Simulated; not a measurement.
# Mo2Se2H2, PBE: a self-consistent calculation at fixed positions

Program: an electronic-structure code (development build), plane waves with its own PAW datasets. The cell is a known structure type with other elements put in, then strained and with its atoms displaced. It was generated, and needn't be a real material.

## Input

Lengths are in Å, energies in eV and positions fractional. Keys for the starting density, mixing and convergence are left out.

```yaml
crystal:
  lattice:
    - [-6.535157, 0.018921, 0.050037]
    - [-0.013776, -2.966041, 2.926072]
    - [-0.031042, 2.999728, 2.960391]
  atoms:
    - { symbol: Mo, position: [0.503533, 0.498467, 0.479458] }
    - { symbol: Mo, position: [0.997713, 0.489511, 0.484693] }
    - { symbol: Se, position: [0.247139, 0.469678, 0.996401] }
    - { symbol: Se, position: [0.755057, 0.985871, 0.476378] }
    - { symbol: H, position: [0.753041, 0.981636, 0.129329] }
    - { symbol: H, position: [0.254665, 0.131411, 0.978944] }
kpoints:
  mp_grid: { grid: [3, 4, 4], shift: [0.5, 0.5, 0.0] }
magnetization:
  spin_polarized: false
scf:
  occupations: { method: fermi_dirac }
  lower_state_search: "off"
hamiltonian:
  pseudopotentials: { kind: paw }
  xc: pbe
basis:
  ecutwfc: 420
```

## Result

- Free energy: -20876.1166 eV per cell, -3479.3528 eV per atom (its zero depends on the PAW datasets)
- Energy extrapolated to zero smearing: -20875.9709 eV per cell
- Valence electrons: 62
- k-points at the start of the run: 24
- Spin: not polarised

Electrons near each atom are the smooth valence density's integral over a sphere (radii in Å: Mo 1.40, Se 1.40, H 0.66). The spheres may overlap, only waves up to 11 Å⁻¹ are summed, and the values aren't ionic charges.

| Atom | Electrons |
|---|---|
| Mo 1 | 12.41 |
| Mo 2 | 12.47 |
| Se 3 | 15.38 |
| Se 4 | 15.38 |
| H 5 | 0.71 |
| H 6 | 0.76 |

Long-wave Fourier components of the smooth valence density, as its integral over the cell times exp(-iG·r), in electrons:

| h k l | d, Å | Re | Im |
|---|---|---|---|
| 1 0 0 | 6.535 | 0.72 | 0.45 |
| 0 0 1 | 4.214 | -18.7 | -4.35 |
| 0 1 0 | 4.166 | -18.6 | -2.52 |
| 1 0 1 | 3.566 | 2.49 | -24.1 |
| 1 1 0 | 3.524 | -3.74 | 22.8 |
| 1 0 -1 | 3.518 | -2.89 | -24.3 |
| 1 -1 0 | 3.502 | 4.08 | 23.8 |
| 2 0 0 | 3.267 | -7.37 | 0.25 |
| 0 1 -1 | 2.983 | -5.43 | -2.35 |
| 0 1 1 | 2.943 | -4.97 | -3.39 |
| 1 -1 1 | 2.719 | 2.84 | -0.46 |
| 1 1 -1 | 2.708 | -3.74 | 0.77 |
| 1 1 1 | 2.699 | -0.30 | 0.38 |
| 1 -1 -1 | 2.668 | -0.72 | 0.28 |

This state isn't known to be the ground state.
